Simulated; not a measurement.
# Ba2P2Ag2, B3LYP5: a self-consistent calculation at fixed positions

Program: an electronic-structure code (development build), plane waves with its own PAW datasets. The cell is strained, with displaced atoms. It was generated, and needn't be a real material.

## Input

Lengths are in Å, energies in eV and positions fractional. Keys for the starting density, mixing and convergence are left out.

```yaml
crystal:
  lattice:
    - [2.180738, 3.874386, -0.015457]
    - [-2.200583, 3.885843, 0.00065]
    - [-0.031625, -0.016786, 8.497535]
  atoms:
    - { symbol: Ba, position: [0.979823, 0.991427, 0.993512] }
    - { symbol: Ba, position: [0.021994, 0.960498, 0.494661] }
    - { symbol: P, position: [0.294292, 0.341353, 0.251499] }
    - { symbol: P, position: [0.643104, 0.692098, 0.754994] }
    - { symbol: Ag, position: [0.356953, 0.323472, 0.734702] }
    - { symbol: Ag, position: [0.628607, 0.688768, 0.270621] }
kpoints:
  mp_grid: { grid: [3, 3, 1], shift: [0, 0, 0] }
magnetization:
  spin_polarized: false
scf:
  occupations: { method: methfessel_paxton, width: 0.0138 }
hamiltonian:
  pseudopotentials: { kind: paw }
  xc: b3lyp5
basis:
  ecutwfc: 420
```

## Result

The hybrid ran on the mesh above. Its free energy and density were then corrected to a 5×5×2 mesh, by adding the change that a BLYP run showed between the two meshes.

- Free energy: -28637.0244 eV per cell, -4772.8374 eV per atom (its zero depends on the PAW datasets)
- Valence electrons: 68
- k-points at the start of the run: 5
- Spin: not polarised

Electrons near each atom are the smooth valence density's integral over a sphere (radii in Å: Ba 1.40, P 1.39, Ag 1.40). The spheres may overlap, only waves up to 11 Å⁻¹ are summed, and the values aren't ionic charges.

| Atom | Electrons |
|---|---|
| Ba 1 | 7.40 |
| Ba 2 | 7.44 |
| P 3 | 4.60 |
| P 4 | 4.62 |
| Ag 5 | 18.26 |
| Ag 6 | 18.26 |

Long-wave Fourier components of the smooth valence density, as the integral over the cell of the density times exp(-iG·r), in electrons:

| h k l | d, Å | Re | Im |
|---|---|---|---|
| 0 0 1 | 8.497 | -3.96 | 0.13 |
| 0 0 2 | 4.249 | -25.1 | 2.10 |
| 1 1 0 | 3.880 | -5.73 | 1.06 |
| 0 1 0 | 3.824 | -4.83 | 2.24 |
| 1 0 0 | 3.807 | -12.0 | -1.44 |
| 1 1 -1 | 3.535 | 22.5 | 0.44 |
| 1 1 1 | 3.524 | -20.0 | 0.86 |
| 0 1 1 | 3.493 | 22.2 | -1.71 |
| 1 0 -1 | 3.485 | -14.4 | 0.90 |
| 0 1 -1 | 3.481 | -19.4 | -0.72 |
| 1 0 1 | 3.463 | 18.4 | 1.06 |
| 1 1 -2 | 2.871 | 13.1 | 0.91 |
| 1 1 2 | 2.860 | 23.0 | 1.04 |
| 0 1 2 | 2.849 | 12.2 | 0.80 |

This state isn't known to be the ground state.
